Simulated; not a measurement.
# Ge4Fe4, r2SCAN: a self-consistent calculation at fixed positions

Program: an electronic-structure code (development build), plane waves with its own PAW datasets. The cell is a slab in vacuum. It was generated, and needn't be a real material.

## Input

Lengths are in Å, energies in eV and positions fractional. Keys for the starting density, mixing and convergence are left out.

```yaml
crystal:
  lattice:
    - [4.67398, 0.0, 0.0]
    - [-0.238538, 4.772109, 0.0]
    - [0.0, 0.0, 20.43161707]
  atoms:
    - { symbol: Ge, position: [0.834757, 0.831682, 0.46011801] }
    - { symbol: Ge, position: [0.672801, 0.132415, 0.57895387] }
    - { symbol: Ge, position: [0.357366, 0.587636, 0.54057849] }
    - { symbol: Ge, position: [0.11731, 0.328954, 0.43221991] }
    - { symbol: Fe, position: [0.118505, 0.124792, 0.53359364] }
    - { symbol: Fe, position: [0.369406, 0.851142, 0.41602189] }
    - { symbol: Fe, position: [0.644541, 0.342253, 0.47210231] }
    - { symbol: Fe, position: [0.893093, 0.574089, 0.58397811] }
kpoints:
  mp_grid: { grid: [4, 4, 1], shift: [0.0, 0.5, 0.0] }
magnetization:
  spin_polarized: false
scf:
  occupations: { method: gaussian, width: 0.1377 }
  lower_state_search: "off"
hamiltonian:
  pseudopotentials: { kind: paw }
  xc: r2scan
efield:
  axis: 3
  dipole_correction: true
  amplitude: -0.003
basis:
  ecutwfc: 500
```

## Result

- Free energy: -35146.1596 eV per cell, -4393.2700 eV per atom (its zero depends on the PAW datasets)
- Energy extrapolated to zero smearing: -35146.0948 eV per cell
- Valence electrons: 120
- k-points at the start of the run: 8
- Spin: not polarised

Electrons near each atom are the smooth valence density's integral over a sphere (radii in Å: Ge 1.40, Fe 1.40). The spheres may overlap, only waves up to 11 Å⁻¹ are summed, and the values aren't ionic charges.

| Atom | Electrons |
|---|---|
| Ge 1 | 13.12 |
| Ge 2 | 13.15 |
| Ge 3 | 13.18 |
| Ge 4 | 13.15 |
| Fe 5 | 15.95 |
| Fe 6 | 15.40 |
| Fe 7 | 15.97 |
| Fe 8 | 15.57 |

Long-wave Fourier components of the smooth valence density, as its integral over the cell times exp(-iG·r), in electrons:

| h k l | d, Å | Re | Im |
|---|---|---|---|
| 0 0 1 | 20.432 | -110 | 1.49 |
| 0 0 2 | 10.216 | 83.7 | -2.27 |
| 0 0 3 | 6.811 | -48.0 | 1.96 |
| 0 0 4 | 5.108 | 12.1 | -0.64 |
| 0 1 0 | 4.772 | -3.88 | -6.94 |
| 1 0 0 | 4.668 | 4.92 | 3.51 |
| 0 1 1 | 4.647 | 7.04 | 2.57 |
| 0 1 -1 | 4.647 | 0.37 | 12.0 |
| 1 0 1 | 4.551 | -13.3 | 0.96 |
| 1 0 -1 | 4.551 | 4.22 | -7.26 |
| 0 1 2 | 4.324 | -8.77 | -0.42 |
| 0 1 -2 | 4.324 | 2.37 | -16.0 |
| 1 0 2 | 4.246 | 16.9 | -4.58 |
| 1 0 -2 | 4.246 | -9.98 | 9.05 |

This state isn't known to be the ground state.
